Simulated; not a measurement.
# Yb2TlS6Br, r2SCAN: a self-consistent calculation at fixed positions

Program: an electronic-structure code (development build), plane waves with its own PAW datasets. The cell is a crystal's, with a point defect. It was generated, and needn't be a real material.

## Input

Lengths are in Å, energies in eV and positions fractional. Keys for the starting density, mixing and convergence are left out.

```yaml
crystal:
  lattice:
    - [0.011193, 5.462699, -0.010421]
    - [3.961812, 0.008142, 0.001167]
    - [1.983375, 2.755733, -10.626583]
  atoms:
    - { symbol: Yb, position: [0.281996, 0.806745, 0.354637] }
    - { symbol: Yb, position: [0.676583, 0.113989, 0.637508] }
    - { symbol: Tl, position: [0.014893, 0.981228, 0.9944] }
    - { symbol: S, position: [0.206948, 0.232367, 0.543854] }
    - { symbol: S, position: [0.773258, 0.74095, 0.446567] }
    - { symbol: S, position: [0.624362, 0.374262, 0.216461] }
    - { symbol: S, position: [0.166984, 0.443711, 0.194963] }
    - { symbol: S, position: [0.362023, 0.597562, 0.792677] }
    - { symbol: S, position: [0.824846, 0.628437, 0.786772] }
    - { symbol: Br, position: [0.410409, 0.030988, 0.066401] }
kpoints:
  mp_grid: { grid: [4, 5, 2], shift: [0.5, 0.5, 0.5] }
magnetization:
  spin_polarized: false
scf:
  occupations: { method: gaussian, width: 0.0282 }
  lower_state_search: standard
hamiltonian:
  pseudopotentials: { kind: paw }
  xc: r2scan
basis:
  ecutwfc: 500
```

## Result

- Free energy: -47303.1409 eV per cell, -4730.3141 eV per atom (its zero depends on the PAW datasets)
- Energy extrapolated to zero smearing: -47303.1372 eV per cell
- Valence electrons: 104
- k-points at the start of the run: 20
- Spin: not polarised

Electrons near each atom are the smooth valence density's integral over a sphere (radii in Å: Yb 1.40, Tl 1.40, S 1.32, Br 1.40). The spheres may overlap, only waves up to 11 Å⁻¹ are summed, and the values aren't ionic charges.

| Atom | Electrons |
|---|---|
| Yb 1 | 21.98 |
| Yb 2 | 21.96 |
| Tl 3 | 11.24 |
| S 4 | 5.22 |
| S 5 | 5.23 |
| S 6 | 5.11 |
| S 7 | 5.23 |
| S 8 | 5.13 |
| S 9 | 5.14 |
| Br 10 | 6.18 |

Long-wave Fourier components of the smooth valence density, as its integral over the cell times exp(-iG·r), in electrons:

| h k l | d, Å | Re | Im |
|---|---|---|---|
| 0 0 1 | 10.622 | -15.8 | -3.10 |
| 0 0 2 | 5.311 | -2.85 | -3.43 |
| 1 0 1 | 5.295 | -17.0 | -5.02 |
| 1 0 0 | 5.286 | -7.43 | -5.41 |
| 1 0 2 | 4.333 | 40.2 | 6.34 |
| 1 0 -1 | 4.317 | 39.6 | -1.89 |
| 0 1 0 | 3.895 | 21.9 | 6.38 |
| 0 1 1 | 3.894 | 12.6 | 2.64 |
| 0 0 3 | 3.541 | 27.7 | -1.06 |
| 0 1 -1 | 3.458 | -20.6 | -6.73 |
| 0 1 2 | 3.457 | -20.1 | -11.9 |
| 1 0 3 | 3.360 | -14.8 | -2.03 |
| 1 0 -2 | 3.348 | -16.1 | -6.82 |
| 1 1 1 | 3.213 | -19.3 | -11.9 |

This state isn't known to be the ground state.
